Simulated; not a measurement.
# Te2Ni3O6Br2, PBE +U: a self-consistent calculation at fixed positions

Program: an electronic-structure code (development build), plane waves with its own PAW datasets. The cell is a slab in vacuum. It was generated, and needn't be a real material.

## Input

Lengths are in Å, energies in eV and positions fractional. Keys for the starting density, mixing and convergence are left out.

```yaml
crystal:
  lattice:
    - [5.629515, 0.0, 0.0]
    - [1.804996, -5.3339, 0.0]
    - [0.0, 0.0, 22.71856504]
  atoms:
    - { symbol: Te, position: [0.817126, 0.878446, 0.59717877] }
    - { symbol: Te, position: [0.391948, 0.378845, 0.41366277] }
    - { symbol: Ni, position: [0.199862, 0.258283, 0.55755083], spin: 2.0 }
    - { symbol: Ni, position: [0.016926, 0.027944, 0.46414749], spin: -2.0 }
    - { symbol: O, position: [0.929242, 0.557422, 0.53741219] }
    - { symbol: O, position: [0.704546, 0.283252, 0.45241445] }
    - { symbol: O, position: [0.275455, 0.72085, 0.46066848] }
    - { symbol: O, position: [0.50726, 0.936692, 0.54786179] }
    - { symbol: Ni, position: [0.579849, 0.643139, 0.50078881], spin: -2.0 }
    - { symbol: O, position: [0.232755, 0.231176, 0.46459145] }
    - { symbol: O, position: [0.012113, 0.004797, 0.53606148] }
    - { symbol: Br, position: [0.380061, 0.465168, 0.62585665] }
    - { symbol: Br, position: [0.827131, 0.821572, 0.37414335] }
kpoints:
  mp_grid: { grid: [4, 4, 1], shift: [0.5, 0.5, 0.0] }
magnetization:
  spin_polarized: true
scf:
  occupations: { method: fermi_dirac }
hamiltonian:
  pseudopotentials: { kind: paw }
  xc: pbe
  hubbard:
    sites: [{ species: Ni, l: d, u_eff: 3.13 }]
    projectors: all-electron-ortho-atomic
efield:
  axis: 3
  dipole_correction: true
basis:
  ecutwfc: 420
```

## Result

- Free energy: -40438.7908 eV per cell, -3110.6762 eV per atom (its zero depends on the PAW datasets)
- Energy extrapolated to zero smearing: -40438.7825 eV per cell
- Valence electrons: 136
- k-points at the start of the run: 8
- Spin: collinear
- Total spin moment of the cell: about -2.0 μB

Electrons near each atom are the smooth valence density's integral over a sphere (radii in Å: Te 1.40, Ni 1.38, O 0.95, Br 1.40). The spheres may overlap, only waves up to 11 Å⁻¹ are summed, and the values aren't ionic charges. The spin moments are the program's own, from other spheres that don't overlap.

| Atom | Electrons | Spin moment, μB |
|---|---|---|
| Te 1 | 14.03 | -0.02 |
| Te 2 | 14.54 | -0.01 |
| Ni 3 | 17.54 | 1.53 |
| Ni 4 | 18.74 | -1.38 |
| O 5 | 5.58 | 0.01 |
| O 6 | 5.74 | -0.07 |
| O 7 | 5.69 | -0.12 |
| O 8 | 5.66 | 0.00 |
| Ni 9 | 17.71 | -1.50 |
| O 10 | 5.81 | -0.01 |
| O 11 | 5.81 | 0.01 |
| Br 12 | 6.08 | 0.03 |
| Br 13 | 6.02 | -0.05 |

Long-wave Fourier components of the smooth valence density, as its integral over the cell times exp(-iG·r), in electrons:

| h k l | d, Å | Re | Im |
|---|---|---|---|
| 0 0 1 | 22.719 | -123 | 3.23 |
| 0 0 2 | 11.359 | 89.4 | -4.87 |
| 0 0 3 | 7.573 | -49.8 | 4.12 |
| 0 0 4 | 5.680 | 17.3 | -1.31 |
| 0 1 0 | 5.334 | 5.98 | -4.03 |
| 1 0 0 | 5.332 | 3.88 | -7.89 |
| 0 1 1 | 5.193 | -8.81 | 7.05 |
| 0 1 -1 | 5.193 | -3.17 | 1.54 |
| 1 0 1 | 5.191 | -5.42 | 11.1 |
| 1 0 -1 | 5.191 | -2.79 | 5.16 |
| 0 1 2 | 4.828 | 11.1 | -9.69 |
| 0 1 -2 | 4.828 | 0.19 | 1.18 |
| 1 0 2 | 4.827 | 7.68 | -14.2 |
| 1 0 -2 | 4.827 | 1.19 | -2.28 |

This state isn't known to be the ground state.
